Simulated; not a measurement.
# Ti2S2O6F2, r2SCAN: a self-consistent calculation at fixed positions

Program: an electronic-structure code (development build), plane waves with its own PAW datasets. The cell is a known structure type with other elements put in, at an estimated volume. It was generated, and needn't be a real material.

## Input

Lengths are in Å, energies in eV and positions fractional. Keys for the starting density, mixing and convergence are left out.

```yaml
crystal:
  lattice:
    - [4.359851, 3.890171, 0.0]
    - [4.359851, -3.890171, 0.0]
    - [0.0, 0.0, -5.084791]
  atoms:
    - { symbol: Ti, position: [0.1947, 0.8053, 0.0] }
    - { symbol: Ti, position: [0.8053, 0.1947, 0.0] }
    - { symbol: S, position: [0.2913, 0.2913, 0.7285] }
    - { symbol: S, position: [0.7087, 0.7087, 0.2715] }
    - { symbol: O, position: [0.5323, 0.2129, 0.7792] }
    - { symbol: O, position: [0.7871, 0.4677, 0.2208] }
    - { symbol: O, position: [0.4677, 0.7871, 0.2208] }
    - { symbol: O, position: [0.2129, 0.5323, 0.7792] }
    - { symbol: F, position: [0.2744, 0.2744, 0.4173] }
    - { symbol: F, position: [0.7256, 0.7256, 0.5827] }
    - { symbol: O, position: [0.131, 0.131, 0.8278] }
    - { symbol: O, position: [0.869, 0.869, 0.1722] }
kpoints:
  mp_grid: { grid: [3, 3, 4], shift: [0.0, 0.0, 0.0] }
magnetization:
  spin_polarized: false
scf:
  occupations: { method: fermi_dirac }
  lower_state_search: "off"
hamiltonian:
  pseudopotentials: { kind: paw }
  xc: r2scan
basis:
  ecutwfc: 500
```

## Result

- Free energy: -11842.2627 eV per cell, -986.8552 eV per atom (its zero depends on the PAW datasets)
- Energy extrapolated to zero smearing: -11842.0828 eV per cell
- Valence electrons: 86
- k-points at the start of the run: 14
- Spin: not polarised

Electrons near each atom are the smooth valence density's integral over a sphere (radii in Å: Ti 1.40, S 1.32, O 0.95, F 0.96). The spheres may overlap, only waves up to 11 Å⁻¹ are summed, and the values aren't ionic charges.

| Atom | Electrons |
|---|---|
| Ti 1 | 11.35 |
| Ti 2 | 11.35 |
| S 3 | 9.91 |
| S 4 | 9.91 |
| O 5 | 6.03 |
| O 6 | 6.03 |
| O 7 | 6.03 |
| O 8 | 6.03 |
| F 9 | 6.82 |
| F 10 | 6.82 |
| O 11 | 6.01 |
| O 12 | 6.01 |

Long-wave Fourier components of the smooth valence density, as its integral over the cell times exp(-iG·r), in electrons:

| h k l | d, Å | Re | Im |
|---|---|---|---|
| 0 1 0 | 5.805 | 1.95 | 0.00 |
| 1 0 0 | 5.805 | 1.95 | 0.00 |
| 0 0 1 | 5.085 | 16.3 | 0.00 |
| 1 1 0 | 4.360 | -1.09 | 0.00 |
| 1 -1 0 | 3.890 | 6.65 | 0.00 |
| 0 1 1 | 3.825 | 23.8 | 0.00 |
| 0 1 -1 | 3.825 | -4.83 | 0.00 |
| 1 0 1 | 3.825 | 23.8 | 0.00 |
| 1 0 -1 | 3.825 | -4.83 | 0.00 |
| 1 1 1 | 3.310 | 14.0 | 0.00 |
| 1 1 -1 | 3.310 | 36.3 | 0.00 |
| 1 -1 1 | 3.090 | -18.7 | 0.00 |
| 1 -1 -1 | 3.090 | -18.7 | 0.00 |
| 0 2 0 | 2.903 | -25.2 | 0.00 |

This state isn't known to be the ground state.
